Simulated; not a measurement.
# Be4Te4, r2SCAN: a self-consistent calculation at fixed positions

Program: an electronic-structure code (development build), plane waves with its own PAW datasets. The cell is strained, with displaced atoms. It was generated, and needn't be a real material.

## Input

Lengths are in Å, energies in eV and positions fractional. Keys for the starting density, mixing and convergence are left out.

```yaml
crystal:
  lattice:
    - [-5.461032, -0.100105, -0.125803]
    - [0.125803, 0.002738, 5.382572]
    - [2.893522, 5.610825, 2.756925]
  atoms:
    - { symbol: Be, position: [0.999355, 0.986575, 0.995947] }
    - { symbol: Be, position: [0.504508, 0.458369, 0.031854] }
    - { symbol: Be, position: [0.784264, 0.702338, 0.513799] }
    - { symbol: Be, position: [0.272497, 0.282485, 0.514637] }
    - { symbol: Te, position: [0.871491, 0.146637, 0.241596] }
    - { symbol: Te, position: [0.352277, 0.605766, 0.250281] }
    - { symbol: Te, position: [0.628263, 0.854302, 0.760243] }
    - { symbol: Te, position: [0.109112, 0.351442, 0.739422] }
kpoints:
  mp_grid: { grid: [4, 4, 3], shift: [0.5, 0.5, 0.5] }
magnetization:
  spin_polarized: false
scf:
  occupations: { method: methfessel_paxton, width: 0.2351 }
  lower_state_search: "off"
hamiltonian:
  pseudopotentials: { kind: paw }
  xc: r2scan
basis:
  ecutwfc: 500
```

## Result

- Free energy: -28354.5596 eV per cell, -3544.3200 eV per atom (its zero depends on the PAW datasets)
- Energy extrapolated to zero smearing: -28354.5596 eV per cell
- Valence electrons: 72
- k-points at the start of the run: 24
- Spin: not polarised

Electrons near each atom are the smooth valence density's integral over a sphere (radii in Å: Be 1.31, Te 1.40). The spheres may overlap, only waves up to 11 Å⁻¹ are summed, and the values aren't ionic charges.

| Atom | Electrons |
|---|---|
| Be 1 | 2.19 |
| Be 2 | 2.16 |
| Be 3 | 2.04 |
| Be 4 | 2.30 |
| Te 5 | 14.37 |
| Te 6 | 14.46 |
| Te 7 | 14.32 |
| Te 8 | 14.50 |

Long-wave Fourier components of the smooth valence density, as its integral over the cell times exp(-iG·r), in electrons:

| h k l | d, Å | Re | Im |
|---|---|---|---|
| 0 0 1 | 5.557 | 0.64 | -0.04 |
| 1 0 -1 | 4.968 | 1.32 | 1.58 |
| 0 1 0 | 4.842 | -2.66 | -2.67 |
| 0 1 1 | 4.841 | -0.14 | 3.35 |
| 1 0 0 | 4.827 | 2.28 | 0.17 |
| 1 -1 -1 | 3.921 | 0.04 | -3.72 |
| 1 1 0 | 3.744 | -0.02 | -1.79 |
| 1 -1 -2 | 3.244 | 1.47 | -40.2 |
| 1 -1 0 | 3.166 | 2.69 | 38.8 |
| 1 1 -1 | 3.142 | -1.92 | 38.7 |
| 1 0 -2 | 3.117 | -0.61 | 2.29 |
| 1 1 1 | 3.069 | 7.67 | -37.8 |
| 0 1 -1 | 3.051 | 3.06 | -1.46 |
| 0 1 2 | 3.050 | -1.48 | 2.82 |

This state isn't known to be the ground state.
